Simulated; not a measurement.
# Y2O2Cl2, a composed functional: a self-consistent calculation at fixed positions

Program: an electronic-structure code (development build), plane waves with its own PAW datasets. The cell matches entry 9009190 of the Crystallography Open Database, at 0.986 times its volume per atom.

## Input

Lengths are in Å, energies in eV and positions fractional. Keys for the starting density, mixing and convergence are left out.

```yaml
crystal:
  lattice:
    - [3.885241, 0.0, 0.0]
    - [0.0, 3.885241, 0.0]
    - [0.0, 0.0, 6.566984]
  atoms:
    - { symbol: "Y", position: [0.0, 0.5, 0.18] }
    - { symbol: "Y", position: [0.5, 0.0, 0.82] }
    - { symbol: O, position: [0.0, 0.0, 0.0] }
    - { symbol: O, position: [0.5, 0.5, 0.0] }
    - { symbol: Cl, position: [0.0, 0.5, 0.64] }
    - { symbol: Cl, position: [0.5, 0.0, 0.36] }
kpoints:
  mp_grid: { grid: [5, 5, 3], shift: [0.5, 0.5, 0.0] }
magnetization:
  spin_polarized: false
scf:
  occupations: { method: fermi_dirac, width: 0.0106 }
  lower_state_search: "off"
hamiltonian:
  pseudopotentials: { kind: paw }
  xc: { exchange: { pbe: 0.28, slater: 0.72 }, correlation: pbe }
basis:
  ecutwfc: 420
```

## Result

- Free energy: -10687.4827 eV per cell, -1781.2471 eV per atom (its zero depends on the PAW datasets)
- Energy extrapolated to zero smearing: -10687.4827 eV per cell
- Valence electrons: 48
- k-points at the start of the run: 12
- Spin: not polarised

Electrons near each atom are the smooth valence density's integral over a sphere (radii in Å: Y 1.40, O 0.95, Cl 1.28). The spheres may overlap, only waves up to 11 Å⁻¹ are summed, and the values aren't ionic charges.

| Atom | Electrons |
|---|---|
| Y 1 | 8.95 |
| Y 2 | 8.95 |
| O 3 | 5.68 |
| O 4 | 5.68 |
| Cl 5 | 6.21 |
| Cl 6 | 6.21 |

Long-wave Fourier components of the smooth valence density, as its integral over the cell times exp(-iG·r), in electrons:

| h k l | d, Å | Re | Im |
|---|---|---|---|
| 0 0 1 | 6.567 | 11.5 | 0.00 |
| 0 1 1 | 3.344 | 0.00 | 4.41 |
| 0 1 -1 | 3.344 | 0.00 | -4.41 |
| 1 0 1 | 3.344 | 0.00 | -4.41 |
| 1 0 -1 | 3.344 | 0.00 | 4.41 |
| 0 0 2 | 3.284 | 0.87 | 0.00 |
| 1 1 0 | 2.747 | -7.00 | 0.00 |
| 1 -1 0 | 2.747 | -7.00 | 0.00 |
| 1 1 1 | 2.534 | 7.69 | 0.00 |
| 1 1 -1 | 2.534 | 7.69 | 0.00 |
| 1 -1 1 | 2.534 | 7.69 | 0.00 |
| 1 -1 -1 | 2.534 | 7.69 | 0.00 |
| 0 1 2 | 2.508 | 0.00 | 11.5 |
| 0 1 -2 | 2.508 | 0.00 | -11.5 |

This state isn't known to be the ground state.
